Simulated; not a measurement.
# Hf4Sb8, a composed functional: a self-consistent calculation at fixed positions

Program: an electronic-structure code (development build), plane waves with its own PAW datasets. The cell is a known structure type with other elements put in, then strained and with its atoms displaced. It was generated, and needn't be a real material.

## Input

Lengths are in Å, energies in eV and positions fractional. Keys for the starting density, mixing and convergence are left out.

```yaml
crystal:
  lattice:
    - [0.097916, 4.428425, -0.069275]
    - [4.401309, 0.097916, -0.003401]
    - [2.262081, 2.517155, -15.729522]
  atoms:
    - { symbol: Hf, position: [0.428504, 0.186323, 0.598179] }
    - { symbol: Hf, position: [0.229848, 0.4386, 0.0956] }
    - { symbol: Hf, position: [0.486188, 0.782809, 0.400617] }
    - { symbol: Hf, position: [0.812705, 0.565401, 0.912833] }
    - { symbol: Sb, position: [0.289017, 0.019857, 0.94314] }
    - { symbol: Sb, position: [0.977729, 0.298254, 0.438222] }
    - { symbol: Sb, position: [0.700246, 0.932115, 0.065611] }
    - { symbol: Sb, position: [0.971863, 0.722667, 0.557723] }
    - { symbol: Sb, position: [0.61389, 0.341695, 0.251528] }
    - { symbol: Sb, position: [0.362301, 0.671632, 0.752595] }
    - { symbol: Sb, position: [0.853246, 0.15786, 0.740132] }
    - { symbol: Sb, position: [0.176887, 0.878665, 0.262016] }
kpoints:
  mp_grid: { grid: [4, 4, 2], shift: [0.0, 0.0, 0.5] }
magnetization:
  spin_polarized: false
scf:
  occupations: { method: fermi_dirac }
  lower_state_search: "off"
hamiltonian:
  pseudopotentials: { kind: paw }
  xc:
    exchange: { pbe: { weight: 1.0, kappa: 0.487, mu: 0.1648 } }
    correlation: pbe
basis:
  ecutwfc: 420
```

## Result

- Free energy: -113981.2766 eV per cell, -9498.4397 eV per atom (its zero depends on the PAW datasets)
- Energy extrapolated to zero smearing: -113981.1140 eV per cell
- Valence electrons: 224
- k-points at the start of the run: 16
- Spin: not polarised

Electrons near each atom are the smooth valence density's integral over a sphere (radii in Å: Hf 1.40, Sb 1.40). The spheres may overlap, only waves up to 11 Å⁻¹ are summed, and the values aren't ionic charges.

| Atom | Electrons |
|---|---|
| Hf 1 | 23.77 |
| Hf 2 | 23.76 |
| Hf 3 | 23.86 |
| Hf 4 | 23.74 |
| Sb 5 | 13.17 |
| Sb 6 | 13.17 |
| Sb 7 | 13.19 |
| Sb 8 | 13.18 |
| Sb 9 | 13.11 |
| Sb 10 | 13.07 |
| Sb 11 | 13.07 |
| Sb 12 | 13.16 |

Long-wave Fourier components of the smooth valence density, as its integral over the cell times exp(-iG·r), in electrons:

| h k l | d, Å | Re | Im |
|---|---|---|---|
| 0 0 1 | 15.687 | -0.70 | -2.37 |
| 0 0 2 | 7.844 | 20.6 | -0.43 |
| 0 0 3 | 5.229 | 10.3 | -0.66 |
| 1 0 1 | 4.399 | 1.27 | 11.8 |
| 1 0 0 | 4.361 | -17.0 | -11.4 |
| 0 1 1 | 4.356 | -12.1 | 4.98 |
| 0 1 0 | 4.355 | -7.03 | 4.24 |
| 1 0 2 | 4.121 | -17.3 | 4.93 |
| 0 1 2 | 4.055 | -37.6 | 1.27 |
| 0 1 -1 | 4.053 | -24.7 | 0.06 |
| 1 0 -1 | 4.028 | 26.0 | -2.49 |
| 0 0 4 | 3.922 | -14.1 | 0.67 |
| 1 0 3 | 3.671 | -30.4 | 1.73 |
| 0 1 3 | 3.602 | 31.0 | 6.71 |

This state isn't known to be the ground state.
